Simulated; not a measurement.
# Ba2FeMoO6, PBE: a self-consistent calculation at fixed positions

Program: an electronic-structure code (development build), plane waves with its own PAW datasets. The cell is strained, with displaced atoms. It was generated, and needn't be a real material.

## Input

Lengths are in Å, energies in eV and positions fractional. Keys for the starting density, mixing and convergence are left out.

```yaml
crystal:
  lattice:
    - [-0.098129, 3.911699, 3.937476]
    - [3.993877, -0.108509, 3.947855]
    - [4.014521, 3.942722, -0.129153]
  atoms:
    - { symbol: Ba, position: [0.269727, 0.279195, 0.224873] }
    - { symbol: Ba, position: [0.771979, 0.730724, 0.728265] }
    - { symbol: Fe, position: [0.485781, 0.502927, 0.527464] }
    - { symbol: Mo, position: [0.967965, 0.002001, 0.030491] }
    - { symbol: O, position: [0.744163, 0.258948, 0.248195] }
    - { symbol: O, position: [0.252127, 0.720516, 0.265583] }
    - { symbol: O, position: [0.242624, 0.728623, 0.772125] }
    - { symbol: O, position: [0.718793, 0.255139, 0.782629] }
    - { symbol: O, position: [0.227292, 0.248247, 0.735688] }
    - { symbol: O, position: [0.756125, 0.785775, 0.216846] }
kpoints:
  mp_grid: { grid: [4, 4, 4], shift: [0.5, 0.0, 0.5] }
magnetization:
  spin_polarized: false
scf:
  occupations: { method: fermi_dirac }
  lower_state_search: "off"
hamiltonian:
  pseudopotentials: { kind: paw }
  xc: pbe
basis:
  ecutwfc: 420
```

## Result

- Free energy: -24745.8410 eV per cell, -2474.5841 eV per atom (its zero depends on the PAW datasets)
- Energy extrapolated to zero smearing: -24745.7958 eV per cell
- Valence electrons: 86
- k-points at the start of the run: 32
- Spin: not polarised

Electrons near each atom are the smooth valence density's integral over a sphere (radii in Å: Ba 1.40, Fe 1.40, Mo 1.40, O 0.95). The spheres may overlap, only waves up to 11 Å⁻¹ are summed, and the values aren't ionic charges.

| Atom | Electrons |
|---|---|
| Ba 1 | 7.50 |
| Ba 2 | 7.46 |
| Fe 3 | 16.12 |
| Mo 4 | 13.68 |
| O 5 | 5.70 |
| O 6 | 5.67 |
| O 7 | 5.68 |
| O 8 | 5.72 |
| O 9 | 5.66 |
| O 10 | 5.84 |

Long-wave Fourier components of the smooth valence density, as its integral over the cell times exp(-iG·r), in electrons:

| h k l | d, Å | Re | Im |
|---|---|---|---|
| 0 0 1 | 4.703 | -1.00 | 0.43 |
| 0 1 0 | 4.672 | -5.97 | -0.14 |
| 1 0 0 | 4.654 | -3.33 | 0.64 |
| 1 1 1 | 4.505 | 0.39 | 1.42 |
| 0 1 1 | 4.051 | 21.7 | -5.73 |
| 1 1 0 | 4.004 | 22.3 | 7.51 |
| 1 0 1 | 3.979 | 21.9 | 1.30 |
| 1 0 -1 | 2.892 | 14.7 | 5.94 |
| 0 1 -1 | 2.874 | 15.9 | 2.98 |
| 1 -1 0 | 2.868 | 15.5 | 3.36 |
| 1 1 2 | 2.811 | 14.6 | 0.08 |
| 1 2 1 | 2.806 | 15.3 | -1.27 |
| 2 1 1 | 2.774 | 15.2 | -1.21 |
| 1 -1 -1 | 2.462 | -6.40 | -0.50 |

This state isn't known to be the ground state.
